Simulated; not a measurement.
# O4Ag2Cu2, PBE +U: a self-consistent calculation at fixed positions

Program: an electronic-structure code (development build), plane waves with its own PAW datasets. The cell is a known structure type with other elements put in, at an estimated volume. It was generated, and needn't be a real material.

## Input

Lengths are in Å, energies in eV and positions fractional. Keys for the starting density, mixing and convergence are left out.

```yaml
crystal:
  lattice:
    - [2.93934516, 0.0, 0.0]
    - [-1.46967208, 2.54555065, 0.0]
    - [0.0, 0.0, 11.99674803]
  atoms:
    - { symbol: O, position: [0.3333, 0.6667, 0.0804] }
    - { symbol: O, position: [0.6666, 0.3333, 0.5804] }
    - { symbol: O, position: [0.3333, 0.6667, 0.4196] }
    - { symbol: O, position: [0.6667, 0.3334, 0.9196] }
    - { symbol: Ag, position: [0.3333, 0.6667, 0.25] }
    - { symbol: Ag, position: [0.6666, 0.3333, 0.75] }
    - { symbol: Cu, position: [0.0, 0.0, 0.0] }
    - { symbol: Cu, position: [0.0, 0.0, 0.5] }
kpoints:
  mp_grid: { grid: [7, 7, 2], shift: [0.0, 0.0, 0.5] }
magnetization:
  spin_polarized: true
scf:
  occupations: { method: fermi_dirac }
hamiltonian:
  pseudopotentials: { kind: paw }
  xc: pbe
  hubbard:
    projectors: all-electron-ortho-atomic
    sites:
      - { species: Cu, l: d, u_eff: 2.35 }
      - { species: O, l: p, u_eff: 1.85 }
    v: [{ species: [Cu, O], l: [d, p], v: 1.33, r_cut: 2.342 }]
basis:
  ecutwfc: 420
```

## Result

- Free energy: -30690.4028 eV per cell, -3836.3003 eV per atom (its zero depends on the PAW datasets)
- Energy extrapolated to zero smearing: -30690.3930 eV per cell
- Valence electrons: 100
- k-points at the start of the run: 49
- Spin: collinear
- Total spin moment of the cell: about 0.0 μB

Electrons near each atom are the smooth valence density's integral over a sphere (radii in Å: O 0.95, Ag 1.40, Cu 1.40). The spheres may overlap, only waves up to 11 Å⁻¹ are summed, and the values aren't ionic charges. The spin moments are the program's own, from other spheres that don't overlap.

| Atom | Electrons | Spin moment, μB |
|---|---|---|
| O 1 | 5.69 | 0.42 |
| O 2 | 5.69 | -0.42 |
| O 3 | 5.69 | -0.42 |
| O 4 | 5.69 | 0.42 |
| Ag 5 | 18.18 | 0.00 |
| Ag 6 | 18.18 | 0.00 |
| Cu 7 | 19.55 | 0.94 |
| Cu 8 | 19.55 | -0.94 |

Long-wave Fourier components of the smooth valence density, as the integral over the cell of the density times exp(-iG·r), in electrons:

| h k l | d, Å | Re | Im |
|---|---|---|---|
| 0 0 2 | 5.998 | 13.0 | 0.00 |
| 0 0 4 | 2.999 | 46.3 | 0.00 |
| 0 1 0 | 2.546 | 7.67 | 0.00 |
| 1 0 0 | 2.546 | 7.67 | 0.00 |
| 1 -1 0 | 2.546 | 7.66 | -0.01 |
| 0 1 1 | 2.490 | 25.1 | 0.00 |
| 0 1 -1 | 2.490 | -25.1 | 0.00 |
| 1 0 1 | 2.490 | -25.1 | -0.01 |
| 1 0 -1 | 2.490 | 25.1 | 0.01 |
| 1 -1 1 | 2.490 | 25.1 | 0.01 |
| 1 -1 -1 | 2.490 | -25.1 | -0.01 |
| 0 1 2 | 2.343 | 31.5 | 0.00 |
| 0 1 -2 | 2.343 | 31.5 | 0.00 |
| 1 0 2 | 2.343 | 31.5 | 0.00 |

This state isn't known to be the ground state.
